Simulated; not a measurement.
# Cl2B6Ca4, a composed functional: a self-consistent calculation at fixed positions

Program: an electronic-structure code (development build), plane waves with its own PAW datasets. The cell is a known structure type with other elements put in, at an estimated volume, with no exact symmetry. It was generated, and needn't be a real material.

## Input

Lengths are in Å, energies in eV and positions fractional. Keys for the starting density, mixing and convergence are left out.

```yaml
crystal:
  lattice:
    - [3.7437354, -0.02096882, 0.00568508]
    - [-1.89002671, 3.24525235, -0.01009517]
    - [0.02248652, -0.03312652, 14.75729933]
  atoms:
    - { symbol: Cl, position: [0.006416, 0.027475, 0.503146] }
    - { symbol: Cl, position: [0.019366, 0.011868, 0.996994] }
    - { symbol: B, position: [0.64971, 0.816075, 0.251478] }
    - { symbol: B, position: [0.826874, 0.678307, 0.75015] }
    - { symbol: B, position: [0.167105, 0.849885, 0.249781] }
    - { symbol: B, position: [0.300908, 0.163478, 0.752828] }
    - { symbol: B, position: [0.170256, 0.340691, 0.246687] }
    - { symbol: B, position: [0.854383, 0.14896, 0.751384] }
    - { symbol: Ca, position: [0.654057, 0.341723, 0.371687] }
    - { symbol: Ca, position: [0.301622, 0.635718, 0.873324] }
    - { symbol: Ca, position: [0.68652, 0.342837, 0.132075] }
    - { symbol: Ca, position: [0.339315, 0.680343, 0.629511] }
kpoints:
  mp_grid: { grid: [6, 6, 2], shift: [0.0, 0.0, 0.0] }
magnetization:
  spin_polarized: false
scf:
  occupations: { method: fermi_dirac }
  lower_state_search: "off"
hamiltonian:
  pseudopotentials: { kind: paw }
  xc: { exchange: r2scan, correlation: pbe }
basis:
  ecutwfc: 500
```

## Result

- Free energy: -10400.8515 eV per cell, -866.7376 eV per atom (its zero depends on the PAW datasets)
- Energy extrapolated to zero smearing: -10400.7969 eV per cell
- Valence electrons: 72
- k-points at the start of the run: 40
- Spin: not polarised

Electrons near each atom are the smooth valence density's integral over a sphere (radii in Å: Cl 1.28, B 1.15, Ca 1.40). The spheres may overlap, only waves up to 11 Å⁻¹ are summed, and the values aren't ionic charges.

| Atom | Electrons |
|---|---|
| Cl 1 | 6.33 |
| Cl 2 | 6.33 |
| B 3 | 3.06 |
| B 4 | 3.09 |
| B 5 | 3.05 |
| B 6 | 3.14 |
| B 7 | 3.07 |
| B 8 | 3.16 |
| Ca 9 | 8.68 |
| Ca 10 | 8.70 |
| Ca 11 | 8.73 |
| Ca 12 | 8.68 |

Long-wave Fourier components of the smooth valence density, as its integral over the cell times exp(-iG·r), in electrons:

| h k l | d, Å | Re | Im |
|---|---|---|---|
| 0 0 1 | 14.757 | 0.08 | 0.09 |
| 0 0 2 | 7.379 | -5.74 | 0.10 |
| 0 0 3 | 4.919 | -0.35 | 1.12 |
| 0 0 4 | 3.689 | -6.42 | 0.98 |
| 1 -1 0 | 3.256 | -1.63 | 0.39 |
| 0 1 0 | 3.235 | -3.59 | -0.90 |
| 1 0 0 | 3.224 | -1.28 | -1.27 |
| 1 -1 1 | 3.183 | -13.4 | 0.32 |
| 1 -1 -1 | 3.176 | 12.4 | -0.44 |
| 0 1 -1 | 3.163 | 10.9 | -0.81 |
| 0 1 1 | 3.157 | -12.8 | 0.44 |
| 1 0 1 | 3.150 | 14.3 | 0.67 |
| 1 0 -1 | 3.150 | -11.1 | -1.80 |
| 1 -1 2 | 2.984 | 5.91 | 1.41 |

This state isn't known to be the ground state.
